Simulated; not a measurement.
# TaGa2, r2SCAN: a self-consistent calculation at fixed positions

Program: an electronic-structure code (development build), plane waves with its own PAW datasets. The cell is a known structure type with other elements put in, then strained and with its atoms displaced. It was generated, and needn't be a real material.

## Input

Lengths are in Å, energies in eV and positions fractional. Keys for the starting density, mixing and convergence are left out.

```yaml
crystal:
  lattice:
    - [3.779372, 0.045971, 0.009324]
    - [-1.849874, 3.250428, -0.017183]
    - [0.009751, -0.01512, 3.907864]
  atoms:
    - { symbol: Ta, position: [0.998283, 0.003515, 0.015922] }
    - { symbol: Ga, position: [0.329661, 0.653906, 0.511182] }
    - { symbol: Ga, position: [0.628723, 0.331023, 0.503566] }
kpoints:
  mp_grid: { grid: [5, 6, 5], shift: [0.0, 0.0, 0.5] }
magnetization:
  spin_polarized: false
scf:
  occupations: { method: gaussian, width: 0.2693 }
  lower_state_search: "off"
hamiltonian:
  pseudopotentials: { kind: paw }
  xc: r2scan
basis:
  ecutwfc: 500
```

## Result

- Free energy: -17522.9742 eV per cell, -5840.9914 eV per atom (its zero depends on the PAW datasets)
- Energy extrapolated to zero smearing: -17522.9421 eV per cell
- Valence electrons: 39
- k-points at the start of the run: 76
- Spin: not polarised

Electrons near each atom are the smooth valence density's integral over a sphere (radii in Å: Ta 1.40, Ga 1.40). The spheres may overlap, only waves up to 11 Å⁻¹ are summed, and the values aren't ionic charges.

| Atom | Electrons |
|---|---|
| Ta 1 | 10.94 |
| Ga 2 | 12.98 |
| Ga 3 | 12.98 |

Long-wave Fourier components of the smooth valence density, as its integral over the cell times exp(-iG·r), in electrons:

| h k l | d, Å | Re | Im |
|---|---|---|---|
| 0 0 1 | 3.908 | -12.2 | 0.10 |
| 1 0 0 | 3.307 | -4.00 | -1.42 |
| 0 1 0 | 3.273 | -2.93 | -0.65 |
| 1 -1 0 | 3.238 | 0.00 | -0.36 |
| 1 0 1 | 2.525 | 15.1 | 0.38 |
| 1 0 -1 | 2.524 | 14.4 | 2.22 |
| 0 1 -1 | 2.519 | 14.1 | 1.24 |
| 1 -1 1 | 2.504 | 10.8 | -0.14 |
| 0 1 1 | 2.499 | 13.3 | -0.62 |
| 1 -1 -1 | 2.483 | 11.3 | 1.49 |
| 0 0 2 | 1.954 | 16.7 | -1.90 |
| 1 1 0 | 1.910 | 16.1 | 2.32 |
| 2 -1 0 | 1.889 | 15.5 | 2.84 |
| 1 -2 0 | 1.870 | 15.8 | 0.62 |

This state isn't known to be the ground state.
